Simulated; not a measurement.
# HfO4, a composed functional: a self-consistent calculation at fixed positions

Program: an electronic-structure code (development build), plane waves with its own PAW datasets. The system is an isolated atom, molecule or cluster in a periodic box.

## Input

Lengths are in Å, energies in eV and positions fractional. Keys for the starting density, mixing and convergence are left out.

```yaml
crystal:
  lattice:
    - [13.953499, 0.0, 0.0]
    - [0.0, 13.953499, 0.0]
    - [0.0, 0.0, 13.953499]
  atoms:
    - { symbol: Hf, position: [0.5, 0.5, 0.5] }
    - { symbol: O, position: [0.649089131, 0.5, 0.5] }
    - { symbol: O, position: [0.350910869, 0.5, 0.5] }
    - { symbol: O, position: [0.5, 0.5, 0.649089131] }
    - { symbol: O, position: [0.5, 0.350910869, 0.5] }
kpoints:
  mp_grid: { grid: [1, 1, 1], shift: [0.0, 0.0, 0.0] }
magnetization:
  spin_polarized: false
scf:
  occupations: { method: methfessel_paxton, width: 0.0349 }
  lower_state_search: "off"
hamiltonian:
  pseudopotentials: { kind: paw }
  xc:
    exchange: { pbe: { weight: 1.0, kappa: 0.486, mu: 0.122 } }
    correlation: pbe
basis:
  ecutwfc: 420
```

## Result

- Free energy: -17798.4856 eV per cell, -3559.6971 eV per atom (its zero depends on the PAW datasets)
- Energy extrapolated to zero smearing: -17798.4813 eV per cell
- Valence electrons: 50
- k-points at the start of the run: 1
- Spin: not polarised

Electrons near each atom are the smooth valence density's integral over a sphere (radii in Å: Hf 1.40, O 0.95). The spheres may overlap, only waves up to 11 Å⁻¹ are summed, and the values aren't ionic charges.

| Atom | Electrons |
|---|---|
| Hf 1 | 24.14 |
| O 2 | 5.31 |
| O 3 | 5.31 |
| O 4 | 5.27 |
| O 5 | 5.27 |

Long-wave Fourier components of the smooth valence density, as its integral over the cell times exp(-iG·r), in electrons:

| h k l | d, Å | Re | Im |
|---|---|---|---|
| 0 0 1 | 13.954 | -46.6 | 5.02 |
| 0 1 0 | 13.954 | -46.6 | -5.02 |
| 1 0 0 | 13.954 | -44.0 | 0.00 |
| 0 1 1 | 9.867 | 43.2 | 0.00 |
| 0 1 -1 | 9.867 | 43.3 | 9.85 |
| 1 0 1 | 9.867 | 40.7 | -4.92 |
| 1 0 -1 | 9.867 | 40.7 | 4.92 |
| 1 1 0 | 9.867 | 40.7 | 4.92 |
| 1 -1 0 | 9.867 | 40.7 | -4.92 |
| 1 1 1 | 8.056 | -37.6 | 0.00 |
| 1 1 -1 | 8.056 | -37.6 | -9.66 |
| 1 -1 1 | 8.056 | -37.6 | 9.66 |
| 1 -1 -1 | 8.056 | -37.6 | 0.00 |
| 0 0 2 | 6.977 | 38.9 | -5.65 |

This state isn't known to be the ground state.
